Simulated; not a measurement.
# HgCu2I4, a composed functional: a self-consistent calculation at fixed positions

Program: an electronic-structure code (development build), plane waves with its own PAW datasets. The cell is strained, with displaced atoms. It was generated, and needn't be a real material. It carries a charge of -2 e.

## Input

Lengths are in Å, energies in eV and positions fractional. Keys for the starting density, mixing and convergence are left out.

```yaml
crystal:
  lattice:
    - [6.205165, 0.069247, 0.0317]
    - [0.069247, 5.727213, 0.120493]
    - [0.031987, 0.121583, 6.042492]
  atoms:
    - { symbol: Hg, position: [0.981246, 0.015758, 0.003789] }
    - { symbol: Cu, position: [0.9862, 0.505993, 0.487081] }
    - { symbol: Cu, position: [0.530844, 0.989653, 0.540715] }
    - { symbol: I, position: [0.251966, 0.238521, 0.307028] }
    - { symbol: I, position: [0.262959, 0.722483, 0.712146] }
    - { symbol: I, position: [0.755894, 0.751044, 0.255428] }
    - { symbol: I, position: [0.735836, 0.275397, 0.76008] }
kpoints:
  mp_grid: { grid: [3, 3, 3], shift: [0.5, 0.5, 0.5] }
magnetization:
  spin_polarized: false
scf:
  occupations: { method: fermi_dirac }
  lower_state_search: "off"
hamiltonian:
  pseudopotentials: { kind: paw }
  xc:
    exchange: { pbe: { weight: 1.0, kappa: 1.256, mu: 0.2768 } }
    correlation: lda
total_charge: -2
basis:
  ecutwfc: 420
```

## Result

- Free energy: -57907.1202 eV per cell, -8272.4457 eV per atom (its zero depends on the PAW datasets)
- Energy extrapolated to zero smearing: -57907.1013 eV per cell
- Valence electrons: 128
- k-points at the start of the run: 14
- Spin: not polarised

Electrons near each atom are the smooth valence density's integral over a sphere (radii in Å: Hg 1.40, Cu 1.40, I 1.40). The spheres may overlap, only waves up to 11 Å⁻¹ are summed, and the values aren't ionic charges.

| Atom | Electrons |
|---|---|
| Hg 1 | 19.10 |
| Cu 2 | 18.81 |
| Cu 3 | 18.70 |
| I 4 | 15.40 |
| I 5 | 15.40 |
| I 6 | 15.48 |
| I 7 | 15.47 |

Long-wave Fourier components of the smooth valence density, as the integral over the cell of the density times exp(-iG·r), in electrons:

| h k l | d, Å | Re | Im |
|---|---|---|---|
| 1 0 0 | 6.204 | 15.7 | 6.84 |
| 0 0 1 | 6.038 | -25.2 | 3.15 |
| 0 1 0 | 5.723 | 13.6 | 0.06 |
| 1 0 1 | 4.348 | 15.1 | -3.08 |
| 1 0 -1 | 4.306 | 15.4 | 13.6 |
| 1 1 0 | 4.255 | -17.0 | 1.62 |
| 0 1 1 | 4.241 | 17.1 | -2.93 |
| 1 -1 0 | 4.159 | -16.0 | 4.04 |
| 0 1 -1 | 4.071 | 15.0 | -2.96 |
| 1 1 1 | 3.541 | 46.3 | 41.1 |
| 1 -1 -1 | 3.463 | 43.4 | 47.2 |
| 1 1 -1 | 3.419 | 47.4 | -42.1 |
| 1 -1 1 | 3.389 | 38.4 | -45.4 |
| 2 0 0 | 3.102 | -0.60 | 0.76 |

This state isn't known to be the ground state.
